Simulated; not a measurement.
# Ru4Hf2, a composed functional: a self-consistent calculation at fixed positions

Program: an electronic-structure code (development build), plane waves with its own PAW datasets. The cell is a known structure type with other elements put in, then strained and with its atoms displaced. It was generated, and needn't be a real material.

## Input

Lengths are in Å, energies in eV and positions fractional. Keys for the starting density, mixing and convergence are left out.

```yaml
crystal:
  lattice:
    - [-0.026339, 3.408014, 3.453334]
    - [3.478735, -0.035936, 3.462932]
    - [3.421975, 3.360853, 0.020823]
  atoms:
    - { symbol: Ru, position: [0.62205, 0.629925, 0.640967] }
    - { symbol: Ru, position: [0.138315, 0.630831, 0.605222] }
    - { symbol: Ru, position: [0.613185, 0.633549, 0.11212] }
    - { symbol: Ru, position: [0.623504, 0.125757, 0.596825] }
    - { symbol: Hf, position: [0.009263, 0.99178, 0.006837] }
    - { symbol: Hf, position: [0.259804, 0.250814, 0.240645] }
kpoints:
  mp_grid: { grid: [5, 5, 5], shift: [0.0, 0.0, 0.5] }
magnetization:
  spin_polarized: false
scf:
  occupations: { method: fermi_dirac }
  lower_state_search: "off"
hamiltonian:
  pseudopotentials: { kind: paw }
  xc:
    exchange: { pbe: { weight: 1.0, kappa: 0.846, mu: 0.1556 } }
    correlation: pbe
basis:
  ecutwfc: 420
```

## Result

- Free energy: -54593.4932 eV per cell, -9098.9155 eV per atom (its zero depends on the PAW datasets)
- Energy extrapolated to zero smearing: -54593.4092 eV per cell
- Valence electrons: 116
- k-points at the start of the run: 63
- Spin: not polarised

Electrons near each atom are the smooth valence density's integral over a sphere (radii in Å: Ru 1.40, Hf 1.40). The spheres may overlap, only waves up to 11 Å⁻¹ are summed, and the values aren't ionic charges.

| Atom | Electrons |
|---|---|
| Ru 1 | 16.19 |
| Ru 2 | 16.10 |
| Ru 3 | 16.21 |
| Ru 4 | 16.12 |
| Hf 5 | 24.45 |
| Hf 6 | 24.43 |

Long-wave Fourier components of the smooth valence density, as its integral over the cell times exp(-iG·r), in electrons:

| h k l | d, Å | Re | Im |
|---|---|---|---|
| 0 1 0 | 4.008 | 4.45 | -1.55 |
| 1 0 0 | 3.994 | 0.70 | -6.28 |
| 1 1 1 | 3.953 | 7.17 | -0.66 |
| 0 0 1 | 3.921 | 3.94 | -5.61 |
| 0 1 1 | 3.463 | -2.62 | -0.89 |
| 1 1 0 | 3.448 | 1.39 | 1.10 |
| 1 0 1 | 3.402 | -1.08 | -1.78 |
| 1 -1 0 | 2.457 | 29.6 | -0.83 |
| 1 2 1 | 2.454 | 30.0 | -0.30 |
| 1 0 -1 | 2.432 | 29.5 | -0.71 |
| 2 1 1 | 2.426 | 29.2 | 1.55 |
| 0 1 -1 | 2.417 | 29.4 | 2.19 |
| 1 1 2 | 2.398 | 28.8 | 3.26 |
| 0 2 1 | 2.102 | 20.6 | 22.7 |

This state isn't known to be the ground state.
